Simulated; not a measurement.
# Bi, r2SCAN: a self-consistent calculation at fixed positions

Program: an electronic-structure code (development build), plane waves with its own PAW datasets. The system is an isolated atom, molecule or cluster in a periodic box.

## Input

Lengths are in Å, energies in eV and positions fractional. Keys for the starting density, mixing and convergence are left out.

```yaml
crystal:
  lattice:
    - [10.107544, 0.0, 0.0]
    - [0.0, 8.658026, 0.0]
    - [0.0, 0.0, 11.502348]
  atoms:
    - { symbol: Bi, position: [0.221728, 0.333097, 0.787107] }
kpoints:
  mp_grid: { grid: [1, 1, 1], shift: [0.0, 0.0, 0.0] }
magnetization:
  spin_polarized: false
scf:
  occupations: { method: fermi_dirac, width: 0.0118 }
  lower_state_search: "off"
hamiltonian:
  pseudopotentials: { kind: paw }
  xc: r2scan
basis:
  ecutwfc: 500
```

## Result

- Free energy: -12406.8181 eV per cell, -12406.8181 eV per atom (its zero depends on the PAW datasets)
- Energy extrapolated to zero smearing: -12406.7936 eV per cell
- Valence electrons: 15
- k-points at the start of the run: 1
- Spin: not polarised

Electrons near each atom are the smooth valence density's integral over a sphere (radii in Å: Bi 1.40). The spheres may overlap, only waves up to 11 Å⁻¹ are summed, and the values aren't ionic charges.

| Atom | Electrons |
|---|---|
| Bi 1 | 12.64 |

Long-wave Fourier components of the smooth valence density, as its integral over the cell times exp(-iG·r), in electrons:

| h k l | d, Å | Re | Im |
|---|---|---|---|
| 0 0 1 | 11.502 | 3.28 | 13.8 |
| 1 0 0 | 10.107 | 2.47 | -13.8 |
| 0 1 0 | 8.658 | -6.81 | -11.8 |
| 1 0 1 | 7.593 | 13.3 | -0.74 |
| 1 0 -1 | 7.593 | -12.2 | -5.30 |
| 0 1 1 | 6.917 | 9.44 | -8.89 |
| 0 1 -1 | 6.917 | -12.4 | 3.70 |
| 1 1 0 | 6.575 | -12.0 | 4.32 |
| 1 -1 0 | 6.575 | 9.78 | 8.23 |
| 0 0 2 | 5.751 | -10.9 | 5.49 |
| 1 1 1 | 5.708 | -6.65 | -10.2 |
| 1 1 -1 | 5.708 | 1.35 | 12.1 |
| 1 -1 1 | 5.708 | -5.48 | 10.9 |
| 1 -1 -1 | 5.708 | 9.78 | -7.25 |

This state isn't known to be the ground state.
